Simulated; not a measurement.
# O6TeMoBa2, HSE06: a self-consistent calculation at fixed positions

Program: an electronic-structure code (development build), plane waves with its own PAW datasets. The cell is a known structure type with other elements put in, at an estimated volume. It was generated, and needn't be a real material.

## Input

Lengths are in Å, energies in eV and positions fractional. Keys for the starting density, mixing and convergence are left out.

```yaml
crystal:
  lattice:
    - [-0.001369, 6.063366, 0.0]
    - [6.060223, 0.0, 0.0]
    - [-3.027678, 3.021036, -4.359692]
  atoms:
    - { symbol: O, position: [0.2691, 0.7349, 0.4678] }
    - { symbol: O, position: [0.7309, 0.2651, 0.5322] }
    - { symbol: O, position: [0.2248, 0.6892, 0.0004] }
    - { symbol: O, position: [0.7752, 0.3108, 0.9996] }
    - { symbol: Te, position: [0.0, 0.0, 0.0] }
    - { symbol: Mo, position: [0.5, 0.5, 0.0] }
    - { symbol: O, position: [0.3123, 0.2481, 0.9902] }
    - { symbol: O, position: [0.6877, 0.7519, 0.0098] }
    - { symbol: Ba, position: [0.7504, 0.7413, 0.4832] }
    - { symbol: Ba, position: [0.2496, 0.2587, 0.5168] }
kpoints:
  mp_grid: { grid: [2, 2, 3], shift: [0, 0, 0] }
magnetization:
  spin_polarized: false
scf:
  occupations: { method: fermi_dirac }
hamiltonian:
  pseudopotentials: { kind: paw }
  xc: hse06
basis:
  ecutwfc: 420
```

## Result

The hybrid ran on the mesh above. Its free energy and density were then corrected to a 4×4×4 mesh, by adding the change that a PBE run showed between the two meshes.

- Free energy: -27256.8852 eV per cell, -2725.6885 eV per atom (its zero depends on the PAW datasets)
- Valence electrons: 86
- k-points at the start of the run: 8
- Spin: not polarised

Electrons near each atom are the smooth valence density's integral over a sphere (radii in Å: O 0.95, Te 1.40, Mo 1.40, Ba 1.40). The spheres may overlap, only waves up to 11 Å⁻¹ are summed, and the values aren't ionic charges.

| Atom | Electrons |
|---|---|
| O 1 | 5.65 |
| O 2 | 5.65 |
| O 3 | 5.67 |
| O 4 | 5.67 |
| Te 5 | 13.76 |
| Mo 6 | 13.26 |
| O 7 | 5.70 |
| O 8 | 5.70 |
| Ba 9 | 7.32 |
| Ba 10 | 7.32 |

Long-wave Fourier components of the smooth valence density, as its integral over the cell times exp(-iG·r), in electrons:

| h k l | d, Å | Re | Im |
|---|---|---|---|
| 1 0 0 | 4.984 | -1.90 | 0.00 |
| 0 1 0 | 4.978 | -3.89 | 0.00 |
| 0 1 -1 | 4.975 | -4.69 | 0.00 |
| 1 0 1 | 4.972 | 0.41 | 0.00 |
| 0 0 1 | 4.360 | 21.4 | 0.00 |
| 1 -1 1 | 4.287 | 20.7 | 0.00 |
| 1 1 0 | 4.286 | 20.4 | 0.00 |
| 1 -1 0 | 3.060 | 14.5 | 0.00 |
| 1 1 -1 | 3.058 | 14.7 | 0.00 |
| 1 1 1 | 3.054 | 14.0 | 0.00 |
| 1 -1 2 | 3.053 | 14.8 | 0.00 |
| 2 0 1 | 3.032 | 17.4 | 0.00 |
| 0 2 -1 | 3.030 | 17.3 | 0.00 |
| 1 0 -1 | 2.623 | 1.56 | 0.00 |

This state isn't known to be the ground state.
